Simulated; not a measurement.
# Ni4W, HSE06: a self-consistent calculation at fixed positions

Program: an electronic-structure code (development build), plane waves with its own PAW datasets. The cell is strained, with displaced atoms. It was generated, and needn't be a real material.

## Input

Lengths are in Å, energies in eV and positions fractional. Keys for the starting density, mixing and convergence are left out.

```yaml
crystal:
  lattice:
    - [0.013725, -0.020021, 3.510433]
    - [2.828539, -2.913977, 1.782428]
    - [2.761733, 2.860896, -1.760293]
  atoms:
    - { symbol: Ni, position: [0.385863, 0.794363, 0.586514] }
    - { symbol: Ni, position: [0.199652, 0.39696, 0.805679] }
    - { symbol: Ni, position: [0.598196, 0.210036, 0.409844] }
    - { symbol: Ni, position: [0.779794, 0.605391, 0.190446] }
    - { symbol: W, position: [0.020342, 0.990166, 0.001124] }
kpoints:
  mp_grid: { grid: [4, 3, 3], shift: [0, 0, 0] }
magnetization:
  spin_polarized: false
scf:
  occupations: { method: fermi_dirac, width: 0.0299 }
hamiltonian:
  pseudopotentials: { kind: paw }
  xc: hse06
basis:
  ecutwfc: 420
```

## Result

The hybrid ran on the mesh above. Its free energy and density were then corrected to a 6×5×5 mesh, by adding the change that a PBE run showed between the two meshes.

- Free energy: -33736.0108 eV per cell, -6747.2022 eV per atom (its zero depends on the PAW datasets)
- Valence electrons: 86
- k-points at the start of the run: 19
- Spin: not polarised

Electrons near each atom are the smooth valence density's integral over a sphere (radii in Å: Ni 1.38, W 1.40). The spheres may overlap, only waves up to 11 Å⁻¹ are summed, and the values aren't ionic charges.

| Atom | Electrons |
|---|---|
| Ni 1 | 18.29 |
| Ni 2 | 18.25 |
| Ni 3 | 18.24 |
| Ni 4 | 18.29 |
| W 5 | 12.68 |

Long-wave Fourier components of the smooth valence density, as the integral over the cell of the density times exp(-iG·r), in electrons:

| h k l | d, Å | Re | Im |
|---|---|---|---|
| 0 1 0 | 4.047 | -6.76 | 0.66 |
| 0 0 1 | 3.972 | -5.69 | -0.23 |
| 1 1 -1 | 3.012 | -7.01 | -0.62 |
| 1 1 0 | 2.983 | -3.61 | -1.32 |
| 1 0 0 | 2.982 | -7.52 | -1.57 |
| 1 0 -1 | 2.962 | -5.85 | -1.68 |
| 0 1 -1 | 2.877 | -8.32 | 0.74 |
| 0 1 1 | 2.795 | -5.11 | 0.44 |
| 1 2 -1 | 2.091 | -5.05 | 0.10 |
| 1 2 0 | 2.066 | 47.0 | 1.54 |
| 1 -1 0 | 2.064 | -4.82 | -1.27 |
| 1 1 -2 | 2.063 | 47.0 | 0.79 |
| 1 0 1 | 2.051 | 46.4 | 2.41 |
| 1 -1 -1 | 2.042 | 46.5 | 1.68 |

This state isn't known to be the ground state. Spin polarisation was switched off, and a magnetic state may lie much lower.
